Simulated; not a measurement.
# Cl6Ag, PBE: a self-consistent calculation at fixed positions

Program: an electronic-structure code (development build), plane waves with its own PAW datasets. The system is an isolated atom, molecule or cluster in a periodic box.

## Input

Lengths are in Å, energies in eV and positions fractional. Keys for the starting density, mixing and convergence are left out.

```yaml
crystal:
  lattice:
    - [13.833407, 0.0, 0.0]
    - [0.0, 14.366535, 0.0]
    - [0.0, 0.0, 13.40556]
  atoms:
    - { symbol: Cl, position: [0.545952779, 0.590452751, 0.372868218], spin: 0.1429 }
    - { symbol: Cl, position: [0.492737678, 0.324013076, 0.353552923], spin: 0.1429 }
    - { symbol: Cl, position: [0.346820695, 0.526805228, 0.466334173], spin: 0.1429 }
    - { symbol: Cl, position: [0.653179305, 0.469940409, 0.531881839], spin: 0.1429 }
    - { symbol: Cl, position: [0.45687713, 0.408393755, 0.629436936], spin: 0.1429 }
    - { symbol: Cl, position: [0.504723129, 0.675986924, 0.646447077], spin: 0.1429 }
    - { symbol: Ag, position: [0.498915922, 0.499578605, 0.503975522], spin: 0.1429 }
kpoints:
  mp_grid: { grid: [1, 1, 1], shift: [0.0, 0.0, 0.0] }
magnetization:
  spin_polarized: true
scf:
  occupations: { method: fermi_dirac }
hamiltonian:
  pseudopotentials: { kind: paw }
  xc: pbe
basis:
  ecutwfc: 420
```

## Result

- Free energy: -14064.8483 eV per cell, -2009.2640 eV per atom (its zero depends on the PAW datasets)
- Energy extrapolated to zero smearing: -14064.6165 eV per cell
- Valence electrons: 61
- k-points at the start of the run: 1
- Spin: collinear
- Total spin moment of the cell: about 2.8 μB

Electrons near each atom are the smooth valence density's integral over a sphere (radii in Å: Cl 1.28, Ag 1.40). The spheres may overlap, only waves up to 11 Å⁻¹ are summed, and the values aren't ionic charges. The spin moments are the program's own, from other spheres that don't overlap.

| Atom | Electrons | Spin moment, μB |
|---|---|---|
| Cl 1 | 6.07 | 0.20 |
| Cl 2 | 5.86 | 0.80 |
| Cl 3 | 6.13 | 0.18 |
| Cl 4 | 6.12 | 0.19 |
| Cl 5 | 6.12 | 0.16 |
| Cl 6 | 5.87 | 0.78 |
| Ag 7 | 18.48 | 0.06 |

Long-wave Fourier components of the smooth valence density, as its integral over the cell times exp(-iG·r), in electrons:

| h k l | d, Å | Re | Im |
|---|---|---|---|
| 0 1 0 | 14.367 | -49.4 | -0.23 |
| 1 0 0 | 13.833 | -52.8 | -0.12 |
| 0 0 1 | 13.406 | -49.2 | 0.46 |
| 1 1 0 | 9.965 | 41.4 | 0.27 |
| 1 -1 0 | 9.965 | 42.4 | -0.08 |
| 0 1 1 | 9.801 | 38.0 | -0.25 |
| 0 1 -1 | 9.801 | 45.5 | 0.58 |
| 1 0 1 | 9.627 | 41.9 | -0.42 |
| 1 0 -1 | 9.627 | 41.9 | 0.58 |
| 1 1 1 | 7.997 | -31.2 | 0.37 |
| 1 1 -1 | 7.997 | -39.4 | -0.76 |
| 1 -1 1 | 7.997 | -38.7 | 0.39 |
| 1 -1 -1 | 7.997 | -31.0 | -0.30 |
| 0 2 0 | 7.183 | 26.6 | 0.37 |

This state isn't known to be the ground state.
